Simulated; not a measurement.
# F8Cu2K4, r2SCAN +U: a self-consistent calculation at fixed positions

Program: an electronic-structure code (development build), plane waves with its own PAW datasets. The cell is strained, with displaced atoms. It was generated, and needn't be a real material.

## Input

Lengths are in Å, energies in eV and positions fractional. Keys for the starting density, mixing and convergence are left out.

```yaml
crystal:
  lattice:
    - [-5.843733, -0.019145, -0.155834]
    - [-0.019145, -5.841136, -0.099879]
    - [3.089912, 0.117278, 6.318404]
  atoms:
    - { symbol: F, position: [0.785882, 0.775284, 0.010827] }
    - { symbol: F, position: [0.235544, 0.210012, 0.999876] }
    - { symbol: F, position: [0.282096, 0.73208, 0.999219] }
    - { symbol: F, position: [0.729467, 0.276889, 0.018404] }
    - { symbol: Cu, position: [0.008494, 0.997719, 0.986005] }
    - { symbol: Cu, position: [0.487726, 0.501818, 0.994569] }
    - { symbol: F, position: [0.161623, 0.008295, 0.299626] }
    - { symbol: F, position: [0.367725, 0.516858, 0.69261] }
    - { symbol: F, position: [0.838957, 0.014094, 0.691376] }
    - { symbol: F, position: [0.66773, 0.491395, 0.315429] }
    - { symbol: K, position: [0.351485, 1.5e-05, 0.723573] }
    - { symbol: K, position: [0.135216, 0.50513, 0.281934] }
    - { symbol: K, position: [0.658839, 0.003103, 0.289419] }
    - { symbol: K, position: [0.843209, 0.493905, 0.704936] }
kpoints:
  mp_grid: { grid: [4, 3, 3], shift: [0.0, 0.5, 0.5] }
magnetization:
  spin_polarized: false
scf:
  occupations: { method: fermi_dirac }
  lower_state_search: "off"
hamiltonian:
  pseudopotentials: { kind: paw }
  xc: r2scan
  hubbard:
    projectors: all-electron-ortho-atomic
    sites: [{ species: Cu, l: d, u_eff: 4.45 }]
basis:
  ecutwfc: 500
```

## Result

- Free energy: -25919.3601 eV per cell, -1851.3829 eV per atom (its zero depends on the PAW datasets)
- Energy extrapolated to zero smearing: -25919.2371 eV per cell
- Valence electrons: 130
- k-points at the start of the run: 19
- Spin: not polarised

Electrons near each atom are the smooth valence density's integral over a sphere (radii in Å: F 0.96, Cu 1.40, K 1.40). The spheres may overlap, only waves up to 11 Å⁻¹ are summed, and the values aren't ionic charges.

| Atom | Electrons |
|---|---|
| F 1 | 6.73 |
| F 2 | 6.77 |
| F 3 | 6.77 |
| F 4 | 6.74 |
| Cu 5 | 19.41 |
| Cu 6 | 19.24 |
| F 7 | 6.71 |
| F 8 | 6.73 |
| F 9 | 6.74 |
| F 10 | 6.72 |
| K 11 | 7.85 |
| K 12 | 7.85 |
| K 13 | 7.85 |
| K 14 | 7.84 |

Eigenvalues of the Hubbard occupation matrices (for one spin):

- Cu 5 3d: 0.69 0.97 1.00 1.00 1.00
- Cu 6 3d: 0.71 0.98 1.00 1.00 1.00

Long-wave Fourier components of the smooth valence density, as its integral over the cell times exp(-iG·r), in electrons:

| h k l | d, Å | Re | Im |
|---|---|---|---|
| 0 0 1 | 6.231 | 45.6 | 0.85 |
| 0 1 0 | 5.838 | 0.84 | -0.17 |
| 1 0 -1 | 5.398 | -1.10 | -2.68 |
| 1 0 0 | 5.181 | -0.31 | -0.54 |
| 0 1 -1 | 4.335 | 2.51 | -0.04 |
| 0 1 1 | 4.190 | 0.95 | 1.79 |
| 1 1 -1 | 4.003 | 28.8 | -3.40 |
| 1 -1 -1 | 3.925 | 31.8 | -3.57 |
| 1 -1 0 | 3.894 | 29.9 | -1.44 |
| 1 1 0 | 3.857 | 33.0 | -1.93 |
| 1 0 -2 | 3.473 | -2.85 | -3.25 |
| 1 0 1 | 3.302 | 1.03 | -4.91 |
| 0 0 2 | 3.115 | 15.7 | 1.58 |
| 1 1 -2 | 3.027 | 25.1 | -0.55 |

This state isn't known to be the ground state.
